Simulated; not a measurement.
# Si2Cu4Mg2Se7, r2SCAN: a self-consistent calculation at fixed positions

Program: an electronic-structure code (development build), plane waves with its own PAW datasets. The cell is a crystal's, with a point defect. It was generated, and needn't be a real material.

## Input

Lengths are in Å, energies in eV and positions fractional. Keys for the starting density, mixing and convergence are left out.

```yaml
crystal:
  lattice:
    - [7.771778, -0.00361, 0.000529]
    - [-0.003085, 6.643287, -0.00039]
    - [0.000433, -0.000373, 6.355819]
  atoms:
    - { symbol: Si, position: [0.015287, 0.349622, 0.996923] }
    - { symbol: Si, position: [0.498052, 0.64285, 0.488177] }
    - { symbol: Cu, position: [0.245362, 0.198723, 0.476211], spin: 1.0 }
    - { symbol: Cu, position: [0.262408, 0.804227, 0.980873], spin: 1.0 }
    - { symbol: Cu, position: [0.757025, 0.17279, 0.466429], spin: 1.0 }
    - { symbol: Cu, position: [0.748034, 0.791016, 0.962126], spin: 1.0 }
    - { symbol: Mg, position: [0.981568, 0.653138, 0.504143] }
    - { symbol: Mg, position: [0.500579, 0.30788, 0.033966] }
    - { symbol: Se, position: [0.244848, 0.131333, 0.10369] }
    - { symbol: Se, position: [0.734124, 0.139665, 0.141319] }
    - { symbol: Se, position: [0.706355, 0.803856, 0.638136] }
    - { symbol: Se, position: [0.988981, 0.30059, 0.68023] }
    - { symbol: Se, position: [0.477617, 0.645298, 0.159156] }
    - { symbol: Se, position: [0.004149, 0.644149, 0.133579] }
    - { symbol: Se, position: [0.486955, 0.355928, 0.609418] }
kpoints:
  mp_grid: { grid: [3, 3, 3], shift: [0.0, 0.0, 0.0] }
magnetization:
  spin_polarized: true
scf:
  occupations: { method: fermi_dirac }
hamiltonian:
  pseudopotentials: { kind: paw }
  xc: r2scan
basis:
  ecutwfc: 500
```

## Result

- Free energy: -70004.7416 eV per cell, -4666.9828 eV per atom (its zero depends on the PAW datasets)
- Energy extrapolated to zero smearing: -70004.7315 eV per cell
- Valence electrons: 216
- k-points at the start of the run: 14
- Spin: collinear, with every site's spin moment under 0.01 μB

Electrons near each atom are the smooth valence density's integral over a sphere (radii in Å: Si 1.40, Cu 1.40, Mg 1.40, Se 1.40). The spheres may overlap, only waves up to 11 Å⁻¹ are summed, and the values aren't ionic charges.

| Atom | Electrons |
|---|---|
| Si 1 | 3.83 |
| Si 2 | 4.15 |
| Cu 3 | 18.46 |
| Cu 4 | 18.55 |
| Cu 5 | 18.77 |
| Cu 6 | 18.76 |
| Mg 7 | 9.00 |
| Mg 8 | 9.43 |
| Se 9 | 15.27 |
| Se 10 | 15.42 |
| Se 11 | 15.55 |
| Se 12 | 15.44 |
| Se 13 | 15.49 |
| Se 14 | 15.38 |
| Se 15 | 15.43 |

Long-wave Fourier components of the smooth valence density, as its integral over the cell times exp(-iG·r), in electrons:

| h k l | d, Å | Re | Im |
|---|---|---|---|
| 1 0 0 | 7.772 | -5.48 | 12.5 |
| 0 1 0 | 6.643 | 5.09 | -10.2 |
| 0 0 1 | 6.356 | 11.2 | -11.5 |
| 1 -1 0 | 5.052 | 13.3 | 3.16 |
| 1 1 0 | 5.048 | -12.0 | 9.72 |
| 1 0 1 | 4.920 | -16.8 | -8.04 |
| 1 0 -1 | 4.920 | 4.65 | -17.4 |
| 0 1 -1 | 4.593 | 8.34 | 52.5 |
| 0 1 1 | 4.592 | 5.14 | 42.7 |
| 1 -1 1 | 3.955 | -18.4 | 4.99 |
| 1 -1 -1 | 3.955 | -1.23 | -22.5 |
| 1 1 -1 | 3.953 | 0.78 | 9.70 |
| 1 1 1 | 3.953 | 15.5 | -20.5 |
| 2 0 0 | 3.886 | -31.4 | 0.94 |

This state isn't known to be the ground state.
